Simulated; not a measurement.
# Mg9La5, BLYP: a self-consistent calculation at fixed positions

Program: an electronic-structure code (development build), plane waves with its own PAW datasets. The cell is a known structure type with other elements put in, then strained and with its atoms displaced. It was generated, and needn't be a real material.

## Input

Lengths are in Å, energies in eV and positions fractional. Keys for the starting density, mixing and convergence are left out.

```yaml
crystal:
  lattice:
    - [5.961231, -0.010637, -0.003722]
    - [-2.989827, 5.134383, 0.043708]
    - [-2.991219, 1.81281, 12.051305]
  atoms:
    - { symbol: Mg, position: [0.104393, 0.866906, 0.358143] }
    - { symbol: Mg, position: [0.863599, 0.031732, 0.65065] }
    - { symbol: Mg, position: [0.966039, 0.980751, 0.008464] }
    - { symbol: Mg, position: [0.248898, 0.749895, 0.199955] }
    - { symbol: Mg, position: [0.281684, 0.285973, 0.194779] }
    - { symbol: Mg, position: [0.702143, 0.747769, 0.20048] }
    - { symbol: Mg, position: [0.719268, 0.217292, 0.791289] }
    - { symbol: Mg, position: [0.251128, 0.217875, 0.805753] }
    - { symbol: Mg, position: [0.70149, 0.68582, 0.806253] }
    - { symbol: La, position: [0.306314, 0.65208, 0.95748] }
    - { symbol: La, position: [0.691202, 0.35384, 0.065157] }
    - { symbol: La, position: [0.448949, 0.483246, 0.497824] }
    - { symbol: La, position: [0.192391, 0.792292, 0.635726] }
    - { symbol: La, position: [0.744298, 0.212825, 0.35328] }
kpoints:
  mp_grid: { grid: [4, 4, 2], shift: [0.0, 0.5, 0.0] }
magnetization:
  spin_polarized: false
scf:
  occupations: { method: fermi_dirac }
  lower_state_search: "off"
hamiltonian:
  pseudopotentials: { kind: paw }
  xc: blyp
basis:
  ecutwfc: 420
```

## Result

- Free energy: -48683.9175 eV per cell, -3477.4227 eV per atom (its zero depends on the PAW datasets)
- Energy extrapolated to zero smearing: -48683.6745 eV per cell
- Valence electrons: 145
- k-points at the start of the run: 16
- Spin: not polarised

Electrons near each atom are the smooth valence density's integral over a sphere (radii in Å: Mg 1.40, La 1.40). The spheres may overlap, only waves up to 11 Å⁻¹ are summed, and the values aren't ionic charges.

| Atom | Electrons |
|---|---|
| Mg 1 | 9.10 |
| Mg 2 | 9.15 |
| Mg 3 | 9.05 |
| Mg 4 | 9.11 |
| Mg 5 | 9.19 |
| Mg 6 | 9.18 |
| Mg 7 | 9.02 |
| Mg 8 | 9.08 |
| Mg 9 | 9.14 |
| La 10 | 8.31 |
| La 11 | 8.35 |
| La 12 | 8.18 |
| La 13 | 8.25 |
| La 14 | 8.27 |

Long-wave Fourier components of the smooth valence density, as its integral over the cell times exp(-iG·r), in electrons:

| h k l | d, Å | Re | Im |
|---|---|---|---|
| 0 0 1 | 12.034 | 12.5 | -2.15 |
| 0 0 2 | 6.017 | -21.1 | -2.75 |
| 1 -1 -1 | 5.117 | 13.3 | -1.73 |
| 1 0 0 | 5.100 | 2.42 | 0.43 |
| 0 1 0 | 5.066 | 8.38 | 4.99 |
| 0 1 1 | 4.955 | 4.47 | 3.86 |
| 1 -1 0 | 4.951 | 16.2 | -1.75 |
| 1 0 -1 | 4.940 | 8.44 | 1.00 |
| 1 -1 -2 | 4.499 | -7.27 | 5.41 |
| 1 0 1 | 4.484 | -11.8 | 3.41 |
| 0 1 -1 | 4.428 | -13.1 | -5.68 |
| 0 1 2 | 4.214 | 0.01 | 0.12 |
| 1 -1 1 | 4.181 | -1.18 | 5.67 |
| 1 0 -2 | 4.177 | 4.52 | -1.71 |

This state isn't known to be the ground state.
